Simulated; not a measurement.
# CdSe, a composed functional: a self-consistent calculation at fixed positions

Program: an electronic-structure code (development build), plane waves with its own PAW datasets. The cell is a known structure type with other elements put in, at an estimated volume. It was generated, and needn't be a real material.

## Input

Lengths are in Å, energies in eV and positions fractional. Keys for the starting density, mixing and convergence are left out.

```yaml
crystal:
  lattice:
    - [0.0, 2.948727, 2.948727]
    - [2.948727, 0.0, 2.948727]
    - [2.948727, 2.948727, 0.0]
  atoms:
    - { symbol: Cd, position: [0.0, 0.0, 0.0] }
    - { symbol: Se, position: [0.25, 0.25, 0.25] }
kpoints:
  mp_grid: { grid: [3, 3, 3], shift: [0, 0, 0] }
magnetization:
  spin_polarized: false
scf:
  occupations: { method: methfessel_paxton, width: 0.016 }
hamiltonian:
  pseudopotentials: { kind: paw }
  xc:
    exchange: pbe
    correlation: pbe
    exx: { coeff: 0.114, omega: 0.259 }
basis:
  ecutwfc: 420
```

## Result

The hybrid ran on the mesh above. Its free energy and density were then corrected to a 5×5×5 mesh, by adding the change that a PBE run showed between the two meshes.

- Free energy: -13727.0143 eV per cell, -6863.5072 eV per atom (its zero depends on the PAW datasets)
- Valence electrons: 36
- k-points at the start of the run: 4
- Spin: not polarised

Electrons near each atom are the smooth valence density's integral over a sphere (radii in Å: Cd 1.40, Se 1.40). The spheres may overlap, only waves up to 11 Å⁻¹ are summed, and the values aren't ionic charges.

| Atom | Electrons |
|---|---|
| Cd 1 | 18.93 |
| Se 2 | 15.21 |

Long-wave Fourier components of the smooth valence density, as its integral over the cell times exp(-iG·r), in electrons:

| h k l | d, Å | Re | Im |
|---|---|---|---|
| 0 0 1 | 3.405 | 14.5 | -11.8 |
| 0 1 0 | 3.405 | 14.5 | -11.8 |
| 1 0 0 | 3.405 | 14.5 | -11.8 |
| 1 1 1 | 3.405 | 14.5 | 11.8 |
| 0 1 1 | 2.949 | 2.52 | 0.00 |
| 1 0 1 | 2.949 | 2.52 | 0.00 |
| 1 1 0 | 2.949 | 2.52 | 0.00 |
| 0 1 -1 | 2.085 | 17.8 | 0.00 |
| 1 0 -1 | 2.085 | 17.8 | 0.00 |
| 1 1 2 | 2.085 | 17.8 | 0.00 |
| 1 2 1 | 2.085 | 17.8 | 0.00 |
| 1 -1 0 | 2.085 | 17.8 | 0.00 |
| 2 1 1 | 2.085 | 17.8 | 0.00 |
| 0 1 2 | 1.778 | 7.87 | 6.83 |

This state isn't known to be the ground state.
